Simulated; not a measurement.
# Ni2F4, PBEsol +U: a self-consistent calculation at fixed positions

Program: an electronic-structure code (development build), plane waves with its own PAW datasets. The cell is a known structure type with other elements put in, at an estimated volume. It was generated, and needn't be a real material.

## Input

Lengths are in Å, energies in eV and positions fractional. Keys for the starting density, mixing and convergence are left out.

```yaml
crystal:
  lattice:
    - [4.70144353, 0.0, 0.0]
    - [0.0, 4.70144353, 0.0]
    - [0.0, 0.0, 3.09050179]
  atoms:
    - { symbol: Ni, position: [0.0, 0.0, 0.0], spin: 2.0 }
    - { symbol: Ni, position: [0.5, 0.5, 0.5], spin: -2.0 }
    - { symbol: F, position: [0.304, 0.304, 0.0] }
    - { symbol: F, position: [0.696, 0.696, 0.0] }
    - { symbol: F, position: [0.804, 0.196, 0.5] }
    - { symbol: F, position: [0.196, 0.804, 0.5] }
kpoints:
  mp_grid: { grid: [4, 4, 6], shift: [0.0, 0.0, 0.5] }
magnetization:
  spin_polarized: true
scf:
  occupations: { method: gaussian, width: 0.0164 }
hamiltonian:
  pseudopotentials: { kind: paw }
  xc: pbesol
  hubbard:
    projectors: all-electron-ortho-atomic
    sites: [{ species: Ni, l: d, u_eff: 4.72 }]
basis:
  ecutwfc: 420
```

## Result

- Free energy: -14809.0352 eV per cell, -2468.1725 eV per atom (its zero depends on the PAW datasets)
- Energy extrapolated to zero smearing: -14809.0352 eV per cell
- Valence electrons: 64
- k-points at the start of the run: 21
- Spin: collinear
- Total spin moment of the cell: about 0.0 μB

Electrons near each atom are the smooth valence density's integral over a sphere (radii in Å: Ni 1.38, F 0.96). The spheres may overlap, only waves up to 11 Å⁻¹ are summed, and the values aren't ionic charges. The spin moments are the program's own, from other spheres that don't overlap.

| Atom | Electrons | Spin moment, μB |
|---|---|---|
| Ni 1 | 17.56 | 1.72 |
| Ni 2 | 17.56 | -1.72 |
| F 3 | 6.72 | -0.03 |
| F 4 | 6.72 | -0.03 |
| F 5 | 6.72 | 0.03 |
| F 6 | 6.72 | 0.03 |

Long-wave Fourier components of the smooth valence density, as its integral over the cell times exp(-iG·r), in electrons:

| h k l | d, Å | Re | Im |
|---|---|---|---|
| 1 1 0 | 3.324 | 30.4 | 0.00 |
| 1 -1 0 | 3.324 | 30.4 | 0.00 |
| 0 1 1 | 2.583 | 18.2 | 0.00 |
| 0 1 -1 | 2.583 | 18.2 | 0.00 |
| 1 0 1 | 2.583 | 18.2 | 0.00 |
| 1 0 -1 | 2.583 | 18.2 | 0.00 |
| 0 2 0 | 2.351 | 9.15 | 0.00 |
| 2 0 0 | 2.351 | 9.15 | 0.00 |
| 1 1 1 | 2.264 | -15.9 | 0.00 |
| 1 1 -1 | 2.264 | -15.9 | 0.00 |
| 1 -1 1 | 2.264 | 15.9 | 0.00 |
| 1 -1 -1 | 2.264 | 15.9 | 0.00 |
| 1 2 0 | 2.103 | 9.92 | 0.00 |
| 1 -2 0 | 2.103 | -9.92 | 0.00 |

This state isn't known to be the ground state.
